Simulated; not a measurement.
# Au2HfB2Ba2Cr2S4, PBE: a self-consistent calculation at fixed positions

Program: an electronic-structure code (development build), plane waves with its own PAW datasets. The cell is a stack of two films. It was generated, and needn't be a real material.

## Input

Lengths are in Å, energies in eV and positions fractional. Keys for the starting density, mixing and convergence are left out.

```yaml
crystal:
  lattice:
    - [4.034561, 0.006049, 0.001832]
    - [-0.006446, -4.281154, -0.023178]
    - [0.006968, 0.082724, 15.200175]
  atoms:
    - { symbol: Au, position: [0.269514, 0.755212, 0.046255] }
    - { symbol: Au, position: [0.789796, 0.254876, 0.024665] }
    - { symbol: Hf, position: [0.298021, 0.276403, 0.151994] }
    - { symbol: B, position: [0.785594, 0.740061, 0.218051] }
    - { symbol: B, position: [0.780761, 0.726092, 0.098547] }
    - { symbol: Ba, position: [0.74942, 0.214531, 0.350768] }
    - { symbol: Ba, position: [0.298059, 0.700694, 0.601017] }
    - { symbol: Cr, position: [0.310509, 0.672404, 0.890317] }
    - { symbol: Cr, position: [0.776908, 0.200927, 0.752091] }
    - { symbol: S, position: [0.33096, 0.222727, 0.867315] }
    - { symbol: S, position: [0.765912, 0.759801, 0.800437] }
    - { symbol: S, position: [0.276792, 0.66694, 0.354563] }
    - { symbol: S, position: [0.809777, 0.224839, 0.581952] }
kpoints:
  mp_grid: { grid: [5, 4, 2], shift: [0.5, 0.5, 0.0] }
magnetization:
  spin_polarized: false
scf:
  occupations: { method: gaussian, width: 0.218 }
  lower_state_search: "off"
hamiltonian:
  pseudopotentials: { kind: paw }
  xc: pbe
basis:
  ecutwfc: 420
```

## Result

- Free energy: -64594.5298 eV per cell, -4968.8100 eV per atom (its zero depends on the PAW datasets)
- Energy extrapolated to zero smearing: -64594.3810 eV per cell
- Valence electrons: 142
- k-points at the start of the run: 20
- Spin: not polarised

Electrons near each atom are the smooth valence density's integral over a sphere (radii in Å: Au 1.40, Hf 1.40, B 1.15, Ba 1.40, Cr 1.40, S 1.32). The spheres may overlap, only waves up to 11 Å⁻¹ are summed, and the values aren't ionic charges.

| Atom | Electrons |
|---|---|
| Au 1 | 18.29 |
| Au 2 | 17.93 |
| Hf 3 | 23.82 |
| B 4 | 2.44 |
| B 5 | 2.90 |
| Ba 6 | 7.53 |
| Ba 7 | 7.45 |
| Cr 8 | 13.99 |
| Cr 9 | 13.50 |
| S 10 | 5.70 |
| S 11 | 5.67 |
| S 12 | 5.33 |
| S 13 | 5.41 |

Long-wave Fourier components of the smooth valence density, as its integral over the cell times exp(-iG·r), in electrons:

| h k l | d, Å | Re | Im |
|---|---|---|---|
| 0 0 1 | 15.200 | 48.4 | -5.04 |
| 0 0 2 | 7.600 | 7.74 | -19.0 |
| 0 0 3 | 5.066 | 0.39 | -20.0 |
| 0 1 0 | 4.281 | -6.64 | -17.8 |
| 0 1 -1 | 4.132 | 6.24 | -7.51 |
| 0 1 1 | 4.109 | -15.0 | -0.03 |
| 1 0 0 | 4.035 | -7.96 | -14.6 |
| 1 0 1 | 3.900 | -22.6 | -14.9 |
| 1 0 -1 | 3.899 | 12.4 | -20.4 |
| 0 0 4 | 3.800 | -13.7 | -19.7 |
| 0 1 -2 | 3.747 | 13.9 | 13.8 |
| 0 1 2 | 3.713 | -20.8 | 12.3 |
| 1 0 2 | 3.565 | -9.35 | -9.22 |
| 1 0 -2 | 3.562 | 11.8 | -7.69 |

This state isn't known to be the ground state.
